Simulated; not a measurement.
# Ga2Au, a composed functional: a self-consistent calculation at fixed positions

Program: an electronic-structure code (development build), plane waves with its own PAW datasets. The cell is a crystal's, with a point defect. It was generated, and needn't be a real material.

## Input

Lengths are in Å, energies in eV and positions fractional. Keys for the starting density, mixing and convergence are left out.

```yaml
crystal:
  lattice:
    - [-0.077544, 3.137867, 3.06847]
    - [3.053155, -0.029134, 3.020061]
    - [3.061341, 3.097643, -0.03732]
  atoms:
    - { symbol: Ga, position: [0.971485, 0.065806, 0.975081] }
    - { symbol: Au, position: [0.233634, 0.222212, 0.287932] }
    - { symbol: Ga, position: [0.740233, 0.768482, 0.659301] }
kpoints:
  mp_grid: { grid: [5, 5, 5], shift: [0.5, 0.5, 0.5] }
magnetization:
  spin_polarized: false
scf:
  occupations: { method: fermi_dirac }
  lower_state_search: "off"
hamiltonian:
  pseudopotentials: { kind: paw }
  xc: { exchange: r2scan, correlation: pbe }
basis:
  ecutwfc: 500
```

## Result

- Free energy: -20740.7724 eV per cell, -6913.5908 eV per atom (its zero depends on the PAW datasets)
- Energy extrapolated to zero smearing: -20740.7573 eV per cell
- Valence electrons: 45
- k-points at the start of the run: 63
- Spin: not polarised

Electrons near each atom are the smooth valence density's integral over a sphere (radii in Å: Ga 1.40, Au 1.40). The spheres may overlap, only waves up to 11 Å⁻¹ are summed, and the values aren't ionic charges.

| Atom | Electrons |
|---|---|
| Ga 1 | 12.23 |
| Au 2 | 17.91 |
| Ga 3 | 11.95 |

Long-wave Fourier components of the smooth valence density, as the integral over the cell of the density times exp(-iG·r), in electrons:

| h k l | d, Å | Re | Im |
|---|---|---|---|
| 1 0 0 | 3.640 | 10.6 | -1.77 |
| 0 0 1 | 3.578 | 1.25 | -3.21 |
| 0 1 0 | 3.564 | 12.5 | -7.34 |
| 1 1 1 | 3.520 | 14.1 | 3.93 |
| 1 0 1 | 3.132 | -10.7 | -0.73 |
| 0 1 1 | 3.095 | -11.3 | -5.63 |
| 1 1 0 | 3.062 | -11.7 | -4.95 |
| 1 -1 0 | 2.226 | 21.9 | 4.90 |
| 1 0 -1 | 2.208 | 21.7 | -0.67 |
| 2 1 1 | 2.193 | 21.7 | 5.99 |
| 0 1 -1 | 2.186 | 19.3 | -5.34 |
| 1 1 2 | 2.177 | 18.7 | 5.48 |
| 1 2 1 | 2.147 | 21.0 | 1.09 |
| 2 0 1 | 1.901 | 10.2 | 4.57 |

This state isn't known to be the ground state.
